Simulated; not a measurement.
# Ag2InLa, r2SCAN: a self-consistent calculation at fixed positions

Program: an electronic-structure code (development build), plane waves with its own PAW datasets. The cell is strained, with displaced atoms. It was generated, and needn't be a real material.

## Input

Lengths are in Å, energies in eV and positions fractional. Keys for the starting density, mixing and convergence are left out.

```yaml
crystal:
  lattice:
    - [-0.056548, 3.600204, 3.608401]
    - [3.502683, 0.023175, 3.528679]
    - [3.60236, 3.620158, -0.076502]
  atoms:
    - { symbol: Ag, position: [0.231499, 0.23962, 0.269841] }
    - { symbol: Ag, position: [0.731377, 0.778832, 0.736497] }
    - { symbol: In, position: [0.01394, 0.998555, 0.990374] }
    - { symbol: La, position: [0.500274, 0.481164, 0.519233] }
kpoints:
  mp_grid: { grid: [4, 5, 4], shift: [0.0, 0.5, 0.5] }
magnetization:
  spin_polarized: false
scf:
  occupations: { method: fermi_dirac }
  lower_state_search: "off"
hamiltonian:
  pseudopotentials: { kind: paw }
  xc: r2scan
basis:
  ecutwfc: 500
```

## Result

- Free energy: -27085.8878 eV per cell, -6771.4720 eV per atom (its zero depends on the PAW datasets)
- Energy extrapolated to zero smearing: -27085.8667 eV per cell
- Valence electrons: 62
- k-points at the start of the run: 40
- Spin: not polarised

Electrons near each atom are the smooth valence density's integral over a sphere (radii in Å: Ag 1.40, In 1.40, La 1.40). The spheres may overlap, only waves up to 11 Å⁻¹ are summed, and the values aren't ionic charges.

| Atom | Electrons |
|---|---|
| Ag 1 | 18.12 |
| Ag 2 | 18.13 |
| In 3 | 11.44 |
| La 4 | 8.23 |

Long-wave Fourier components of the smooth valence density, as the integral over the cell of the density times exp(-iG·r), in electrons:

| h k l | d, Å | Re | Im |
|---|---|---|---|
| 0 0 1 | 4.227 | 0.22 | 1.40 |
| 1 0 0 | 4.195 | 3.35 | -0.83 |
| 1 1 1 | 4.108 | 2.88 | -0.16 |
| 0 1 0 | 4.073 | 7.19 | -0.85 |
| 1 1 0 | 3.604 | -14.3 | -1.73 |
| 1 0 1 | 3.598 | -14.2 | -3.61 |
| 0 1 1 | 3.578 | -14.4 | 2.80 |
| 1 0 -1 | 2.596 | 31.5 | 2.43 |
| 1 1 2 | 2.553 | 31.2 | 0.34 |
| 2 1 1 | 2.548 | 31.0 | 2.73 |
| 0 1 -1 | 2.545 | 30.6 | -0.49 |
| 1 -1 0 | 2.522 | 30.4 | 2.85 |
| 1 2 1 | 2.486 | 30.2 | -0.17 |
| 1 1 -1 | 2.200 | 7.66 | -0.88 |

This state isn't known to be the ground state.
